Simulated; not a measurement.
# SmRh3B2, a composed functional: a self-consistent calculation at fixed positions

Program: an electronic-structure code (development build), plane waves with its own PAW datasets. The cell is a slab in vacuum. It was generated, and needn't be a real material.

## Input

Lengths are in Å, energies in eV and positions fractional. Keys for the starting density, mixing and convergence are left out.

```yaml
crystal:
  lattice:
    - [5.64673, 0.0, 0.0]
    - [-2.736811, -4.914287, 0.0]
    - [0.0, 0.0, 15.100053]
  atoms:
    - { symbol: Sm, position: [0.99591, 0.034969, 0.158629] }
    - { symbol: Rh, position: [0.984079, 0.504008, 0.054378] }
    - { symbol: Rh, position: [0.512144, 0.529054, 0.039406] }
    - { symbol: Rh, position: [0.431504, 0.994478, 0.054718] }
    - { symbol: B, position: [0.679138, 0.399975, 0.142232] }
    - { symbol: B, position: [0.342265, 0.695757, 0.150447] }
kpoints:
  mp_grid: { grid: [4, 4, 1], shift: [0.0, 0.0, 0.0] }
magnetization:
  spin_polarized: false
scf:
  occupations: { method: fermi_dirac }
  lower_state_search: standard
hamiltonian:
  pseudopotentials: { kind: paw }
  xc: { exchange: r2scan, correlation: pbesol }
basis:
  ecutwfc: 500
```

## Result

- Free energy: -27843.4997 eV per cell, -4640.5833 eV per atom (its zero depends on the PAW datasets)
- Energy extrapolated to zero smearing: -27843.3584 eV per cell
- Valence electrons: 73
- k-points at the start of the run: 10
- Spin: not polarised

Electrons near each atom are the smooth valence density's integral over a sphere (radii in Å: Sm 1.40, Rh 1.40, B 1.15). The spheres may overlap, only waves up to 11 Å⁻¹ are summed, and the values aren't ionic charges.

| Atom | Electrons |
|---|---|
| Sm 1 | 13.57 |
| Rh 2 | 16.29 |
| Rh 3 | 16.17 |
| Rh 4 | 16.21 |
| B 5 | 2.62 |
| B 6 | 2.48 |

Long-wave Fourier components of the smooth valence density, as its integral over the cell times exp(-iG·r), in electrons:

| h k l | d, Å | Re | Im |
|---|---|---|---|
| 0 0 1 | 15.100 | 59.5 | -32.8 |
| 0 0 2 | 7.550 | 31.0 | -45.4 |
| 0 0 3 | 5.033 | 8.64 | -37.9 |
| 1 0 0 | 4.933 | -3.04 | -2.97 |
| 0 1 0 | 4.914 | -4.73 | 1.62 |
| 1 -1 0 | 4.859 | -3.13 | -3.19 |
| 1 0 1 | 4.689 | -7.98 | -7.84 |
| 1 0 -1 | 4.689 | -6.07 | 2.26 |
| 0 1 1 | 4.673 | -8.93 | -2.03 |
| 0 1 -1 | 4.673 | -7.84 | 6.44 |
| 1 -1 1 | 4.625 | -6.23 | -6.51 |
| 1 -1 -1 | 4.625 | -6.44 | -1.46 |
| 1 0 2 | 4.130 | -16.2 | -4.99 |
| 1 0 -2 | 4.130 | -12.6 | 0.42 |

This state isn't known to be the ground state.
